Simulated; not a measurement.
# EuPtCa3, r2SCAN: a self-consistent calculation at fixed positions

Program: an electronic-structure code (development build), plane waves with its own PAW datasets. The cell is a known structure type with other elements put in, at an estimated volume. It was generated, and needn't be a real material.

## Input

Lengths are in Å, energies in eV and positions fractional. Keys for the starting density, mixing and convergence are left out.

```yaml
crystal:
  lattice:
    - [0.0, 4.802873, 0.0]
    - [4.802873, 0.0, 0.0]
    - [2.401436, 2.401436, -5.414033]
  atoms:
    - { symbol: Eu, position: [0.0, 0.0, 0.0] }
    - { symbol: Pt, position: [0.64751, 0.64751, 0.70498] }
    - { symbol: Ca, position: [0.4045, 0.4045, 0.191] }
    - { symbol: Ca, position: [0.75688, 0.25688, 0.48624] }
    - { symbol: Ca, position: [0.25688, 0.75688, 0.48624] }
kpoints:
  mp_grid: { grid: [4, 4, 4], shift: [0.0, 0.0, 0.0] }
magnetization:
  spin_polarized: false
scf:
  occupations: { method: fermi_dirac }
  lower_state_search: standard
hamiltonian:
  pseudopotentials: { kind: paw }
  xc: r2scan
basis:
  ecutwfc: 500
```

## Result

- Free energy: -26772.8801 eV per cell, -5354.5760 eV per atom (its zero depends on the PAW datasets)
- Energy extrapolated to zero smearing: -26772.7456 eV per cell
- Valence electrons: 65
- k-points at the start of the run: 36 (the crystal's symmetry wasn't imposed)
- Spin: not polarised

Electrons near each atom are the smooth valence density's integral over a sphere (radii in Å: Eu 1.40, Pt 1.40, Ca 1.40). The spheres may overlap, only waves up to 11 Å⁻¹ are summed, and the values aren't ionic charges.

| Atom | Electrons |
|---|---|
| Eu 1 | 14.70 |
| Pt 2 | 17.14 |
| Ca 3 | 8.76 |
| Ca 4 | 8.78 |
| Ca 5 | 8.77 |

Long-wave Fourier components of the smooth valence density, as its integral over the cell times exp(-iG·r), in electrons:

| h k l | d, Å | Re | Im |
|---|---|---|---|
| 0 0 1 | 5.414 | -3.60 | 5.97 |
| 0 1 0 | 4.390 | -2.00 | 7.28 |
| 1 0 0 | 4.390 | -2.00 | 7.28 |
| 0 1 1 | 4.390 | -2.00 | -7.27 |
| 1 0 1 | 4.390 | -2.00 | -7.28 |
| 1 -1 0 | 3.396 | 16.5 | 0.00 |
| 1 1 1 | 3.396 | 16.5 | 0.00 |
| 0 1 -1 | 2.885 | 20.2 | -1.52 |
| 1 0 -1 | 2.885 | 20.2 | -1.52 |
| 0 1 2 | 2.885 | 20.2 | 1.53 |
| 1 0 2 | 2.885 | 20.2 | 1.53 |
| 1 1 0 | 2.877 | 18.9 | -6.00 |
| 1 -1 1 | 2.877 | 18.9 | 6.01 |
| 1 -1 -1 | 2.877 | 18.9 | -6.01 |

This state isn't known to be the ground state.
